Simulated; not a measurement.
# PdCl4Ag2, PBE: a self-consistent calculation at fixed positions

Program: an electronic-structure code (development build), plane waves with its own PAW datasets. The cell is a known structure type with other elements put in, then strained and with its atoms displaced. It was generated, and needn't be a real material.

## Input

Lengths are in Å, energies in eV and positions fractional. Keys for the starting density, mixing and convergence are left out.

```yaml
crystal:
  lattice:
    - [7.050556, -0.036719, -0.067138]
    - [-0.036719, 6.848505, 0.009803]
    - [-0.040135, 0.00586, 4.11327]
  atoms:
    - { symbol: Pd, position: [0.989626, 0.00616, 0.989071] }
    - { symbol: Cl, position: [0.232189, 0.232511, 0.018586] }
    - { symbol: Cl, position: [0.786508, 0.253847, 0.98305] }
    - { symbol: Cl, position: [0.765646, 0.748263, 0.028139] }
    - { symbol: Cl, position: [0.239427, 0.804261, 0.99166] }
    - { symbol: Ag, position: [0.981352, 0.518466, 0.513886] }
    - { symbol: Ag, position: [0.508852, 0.020638, 0.50536] }
kpoints:
  mp_grid: { grid: [3, 3, 5], shift: [0.0, 0.0, 0.5] }
magnetization:
  spin_polarized: false
scf:
  occupations: { method: fermi_dirac }
  lower_state_search: "off"
hamiltonian:
  pseudopotentials: { kind: paw }
  xc: pbe
basis:
  ecutwfc: 420
```

## Result

- Free energy: -26473.9728 eV per cell, -3781.9961 eV per atom (its zero depends on the PAW datasets)
- Energy extrapolated to zero smearing: -26473.9726 eV per cell
- Valence electrons: 84
- k-points at the start of the run: 23
- Spin: not polarised

Electrons near each atom are the smooth valence density's integral over a sphere (radii in Å: Pd 1.40, Cl 1.28, Ag 1.40). The spheres may overlap, only waves up to 11 Å⁻¹ are summed, and the values aren't ionic charges.

| Atom | Electrons |
|---|---|
| Pd 1 | 17.49 |
| Cl 2 | 6.19 |
| Cl 3 | 6.24 |
| Cl 4 | 6.17 |
| Cl 5 | 6.22 |
| Ag 6 | 17.68 |
| Ag 7 | 17.66 |

Long-wave Fourier components of the smooth valence density, as its integral over the cell times exp(-iG·r), in electrons:

| h k l | d, Å | Re | Im |
|---|---|---|---|
| 1 0 0 | 7.049 | 19.4 | 3.90 |
| 0 1 0 | 6.848 | 18.8 | -1.17 |
| 1 -1 0 | 4.938 | -16.1 | -4.96 |
| 1 1 0 | 4.886 | -16.9 | -0.22 |
| 0 0 1 | 4.113 | 3.23 | 2.13 |
| 1 0 -1 | 3.583 | 15.4 | -3.36 |
| 0 1 1 | 3.530 | 15.0 | -0.39 |
| 2 0 0 | 3.525 | 23.9 | 4.60 |
| 1 0 1 | 3.523 | 14.8 | -0.13 |
| 0 1 -1 | 3.522 | 14.1 | -0.68 |
| 0 2 0 | 3.424 | 23.9 | -5.88 |
| 1 -1 -1 | 3.184 | 37.9 | 6.55 |
| 1 1 -1 | 3.164 | 37.8 | -5.38 |
| 2 -1 0 | 3.147 | 10.6 | -2.33 |

This state isn't known to be the ground state.
